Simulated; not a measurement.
# CdNa, a composed functional: a self-consistent calculation at fixed positions

Program: an electronic-structure code (development build), plane waves with its own PAW datasets. The cell is a known structure type with other elements put in, then strained and with its atoms displaced. It was generated, and needn't be a real material.

## Input

Lengths are in Å, energies in eV and positions fractional. Keys for the starting density, mixing and convergence are left out.

```yaml
crystal:
  lattice:
    - [3.822217, -0.000296, 0.003732]
    - [-0.000296, 3.822635, 0.009432]
    - [0.003732, 0.009432, 3.795061]
  atoms:
    - { symbol: Cd, position: [0.420168, 0.485771, 0.502429] }
    - { symbol: Na, position: [0.054653, 0.95275, 0.005432] }
kpoints:
  mp_grid: { grid: [5, 5, 5], shift: [0.5, 0.0, 0.0] }
magnetization:
  spin_polarized: false
scf:
  occupations: { method: gaussian, width: 0.0222 }
  lower_state_search: "off"
hamiltonian:
  pseudopotentials: { kind: paw }
  xc: { exchange: { slater: 0.36, b88: 0.64 }, correlation: lyp }
basis:
  ecutwfc: 420
```

## Result

- Free energy: -9671.8397 eV per cell, -4835.9199 eV per atom (its zero depends on the PAW datasets)
- Energy extrapolated to zero smearing: -9671.8389 eV per cell
- Valence electrons: 29
- k-points at the start of the run: 63
- Spin: not polarised

Electrons near each atom are the smooth valence density's integral over a sphere (radii in Å: Cd 1.40, Na 1.40). The spheres may overlap, only waves up to 11 Å⁻¹ are summed, and the values aren't ionic charges.

| Atom | Electrons |
|---|---|
| Cd 1 | 18.68 |
| Na 2 | 8.31 |

Long-wave Fourier components of the smooth valence density, as its integral over the cell times exp(-iG·r), in electrons:

| h k l | d, Å | Re | Im |
|---|---|---|---|
| 0 1 0 | 3.823 | -8.45 | 0.75 |
| 1 0 0 | 3.822 | -6.72 | -9.89 |
| 0 0 1 | 3.795 | -8.17 | -0.01 |
| 1 -1 0 | 2.703 | 16.5 | 1.21 |
| 1 1 0 | 2.703 | 16.7 | 6.64 |
| 0 1 1 | 2.700 | 18.5 | 2.56 |
| 1 0 1 | 2.696 | 16.9 | 3.48 |
| 1 0 -1 | 2.690 | 16.8 | 4.21 |
| 0 1 -1 | 2.687 | 18.3 | 3.34 |
| 1 1 1 | 2.207 | -2.97 | -6.08 |
| 1 -1 -1 | 2.204 | -4.69 | -7.52 |
| 1 -1 1 | 2.200 | -5.03 | -7.54 |
| 1 1 -1 | 2.196 | -2.75 | -5.92 |
| 0 2 0 | 1.911 | 12.8 | 4.42 |

This state isn't known to be the ground state.
